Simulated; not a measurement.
# Ru4Ga4Eu4, PBE: a self-consistent calculation at fixed positions

Program: an electronic-structure code (development build), plane waves with its own PAW datasets. The cell is a known structure type with other elements put in, then strained and with its atoms displaced. It was generated, and needn't be a real material.

## Input

Lengths are in Å, energies in eV and positions fractional. Keys for the starting density, mixing and convergence are left out.

```yaml
crystal:
  lattice:
    - [7.468882, 0.010825, 0.053435]
    - [0.006753, 4.611053, -0.008078]
    - [0.053488, -0.012961, 7.239141]
  atoms:
    - { symbol: Ru, position: [0.80344, 0.259461, 0.600607] }
    - { symbol: Ru, position: [0.690852, 0.769191, 0.105666] }
    - { symbol: Ru, position: [0.303182, 0.247573, 0.889489] }
    - { symbol: Ru, position: [0.195762, 0.741359, 0.389523] }
    - { symbol: Ga, position: [0.163844, 0.244153, 0.57067] }
    - { symbol: Ga, position: [0.325005, 0.739872, 0.070156] }
    - { symbol: Ga, position: [0.66374, 0.259604, 0.923936] }
    - { symbol: Ga, position: [0.832649, 0.762735, 0.424329] }
    - { symbol: Eu, position: [0.011451, 0.242192, 0.187546] }
    - { symbol: Eu, position: [0.486385, 0.751736, 0.684082] }
    - { symbol: Eu, position: [0.52419, 0.250331, 0.317469] }
    - { symbol: Eu, position: [0.987663, 0.766598, 0.82523] }
kpoints:
  mp_grid: { grid: [3, 4, 3], shift: [0.0, 0.5, 0.5] }
magnetization:
  spin_polarized: false
scf:
  occupations: { method: fermi_dirac }
  lower_state_search: "off"
hamiltonian:
  pseudopotentials: { kind: paw }
  xc: pbe
basis:
  ecutwfc: 420
```

## Result

- Free energy: -73691.3130 eV per cell, -6140.9428 eV per atom (its zero depends on the PAW datasets)
- Energy extrapolated to zero smearing: -73689.6928 eV per cell
- Valence electrons: 184
- k-points at the start of the run: 18
- Spin: not polarised

Electrons near each atom are the smooth valence density's integral over a sphere (radii in Å: Ru 1.40, Ga 1.40, Eu 1.40). The spheres may overlap, only waves up to 11 Å⁻¹ are summed, and the values aren't ionic charges.

| Atom | Electrons |
|---|---|
| Ru 1 | 15.10 |
| Ru 2 | 15.10 |
| Ru 3 | 15.10 |
| Ru 4 | 15.09 |
| Ga 5 | 12.16 |
| Ga 6 | 12.18 |
| Ga 7 | 12.16 |
| Ga 8 | 12.17 |
| Eu 9 | 14.78 |
| Eu 10 | 14.78 |
| Eu 11 | 14.80 |
| Eu 12 | 14.76 |

Long-wave Fourier components of the smooth valence density, as its integral over the cell times exp(-iG·r), in electrons:

| h k l | d, Å | Re | Im |
|---|---|---|---|
| 1 0 0 | 7.468 | 0.25 | 0.64 |
| 0 0 1 | 7.239 | 0.08 | -0.76 |
| 1 0 1 | 5.236 | -10.8 | -2.42 |
| 1 0 -1 | 5.160 | -13.2 | 0.09 |
| 0 1 0 | 4.611 | 2.31 | -0.18 |
| 1 1 0 | 3.929 | 3.35 | 1.55 |
| 1 -1 0 | 3.918 | 0.47 | 1.64 |
| 0 1 -1 | 3.895 | -4.00 | 2.19 |
| 0 1 1 | 3.883 | 5.69 | 1.59 |
| 2 0 0 | 3.734 | -11.5 | -3.09 |
| 0 0 2 | 3.619 | 4.81 | 2.64 |
| 1 -1 1 | 3.461 | 6.43 | 1.21 |
| 1 1 1 | 3.460 | -0.30 | 1.27 |
| 1 1 -1 | 3.446 | -5.07 | 2.39 |

This state isn't known to be the ground state.
